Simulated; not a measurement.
# O4Gd4S2, a composed functional: a self-consistent calculation at fixed positions

Program: an electronic-structure code (development build), plane waves with its own PAW datasets. The cell is strained, with displaced atoms. It was generated, and needn't be a real material.

## Input

Lengths are in Å, energies in eV and positions fractional. Keys for the starting density, mixing and convergence are left out.

```yaml
crystal:
  lattice:
    - [5.884646, 3.456864, -0.116318]
    - [-1.886925, 3.327611, 0.080663]
    - [-0.170434, 0.062777, 6.690754]
  atoms:
    - { symbol: O, position: [0.177612, 0.460348, 0.366355] }
    - { symbol: O, position: [0.676088, 0.998503, 0.392212] }
    - { symbol: O, position: [0.332359, 0.000542, 0.643524] }
    - { symbol: O, position: [0.828743, 0.49994, 0.618695] }
    - { symbol: Gd, position: [0.332226, 0.994679, 0.263336] }
    - { symbol: Gd, position: [0.825195, 0.503259, 0.267894] }
    - { symbol: Gd, position: [0.175213, 0.503124, 0.71976] }
    - { symbol: Gd, position: [0.661108, 0.028481, 0.722828] }
    - { symbol: S, position: [0.005128, 0.032359, 0.000601] }
    - { symbol: S, position: [0.493638, 0.46847, 0.981494] }
kpoints:
  mp_grid: { grid: [3, 5, 3], shift: [0.5, 0.5, 0.5] }
magnetization:
  spin_polarized: false
scf:
  occupations: { method: methfessel_paxton, width: 0.228 }
  lower_state_search: "off"
hamiltonian:
  pseudopotentials: { kind: paw }
  xc: { exchange: { b88: 0.59, pbe: 0.41 }, correlation: lda }
basis:
  ecutwfc: 420
```

## Result

- Free energy: -41830.3998 eV per cell, -4183.0400 eV per atom (its zero depends on the PAW datasets)
- Energy extrapolated to zero smearing: -41830.3965 eV per cell
- Valence electrons: 108
- k-points at the start of the run: 23
- Spin: not polarised

Electrons near each atom are the smooth valence density's integral over a sphere (radii in Å: O 0.95, Gd 1.40, S 1.32). The spheres may overlap, only waves up to 11 Å⁻¹ are summed, and the values aren't ionic charges.

| Atom | Electrons |
|---|---|
| O 1 | 5.70 |
| O 2 | 5.71 |
| O 3 | 5.71 |
| O 4 | 5.68 |
| Gd 5 | 15.85 |
| Gd 6 | 15.82 |
| Gd 7 | 15.88 |
| Gd 8 | 15.92 |
| S 9 | 5.47 |
| S 10 | 5.51 |

Long-wave Fourier components of the smooth valence density, as its integral over the cell times exp(-iG·r), in electrons:

| h k l | d, Å | Re | Im |
|---|---|---|---|
| 1 0 0 | 6.821 | -1.97 | -0.69 |
| 0 0 1 | 6.683 | -14.5 | 0.78 |
| 1 0 -1 | 4.859 | -0.65 | 0.19 |
| 1 0 1 | 4.693 | 0.72 | -3.18 |
| 0 1 0 | 3.822 | -0.04 | -4.10 |
| 2 0 0 | 3.410 | -29.4 | 0.16 |
| 0 1 1 | 3.380 | 2.13 | 0.13 |
| 1 1 0 | 3.358 | -24.0 | 0.25 |
| 0 0 2 | 3.342 | -37.8 | -2.91 |
| 1 -1 0 | 3.311 | -25.6 | -0.81 |
| 0 1 -1 | 3.259 | -1.09 | -0.66 |
| 2 0 -1 | 3.082 | -8.61 | 0.10 |
| 1 0 -2 | 3.043 | 2.24 | 2.95 |
| 1 -1 -1 | 3.033 | 37.5 | 0.75 |

This state isn't known to be the ground state.
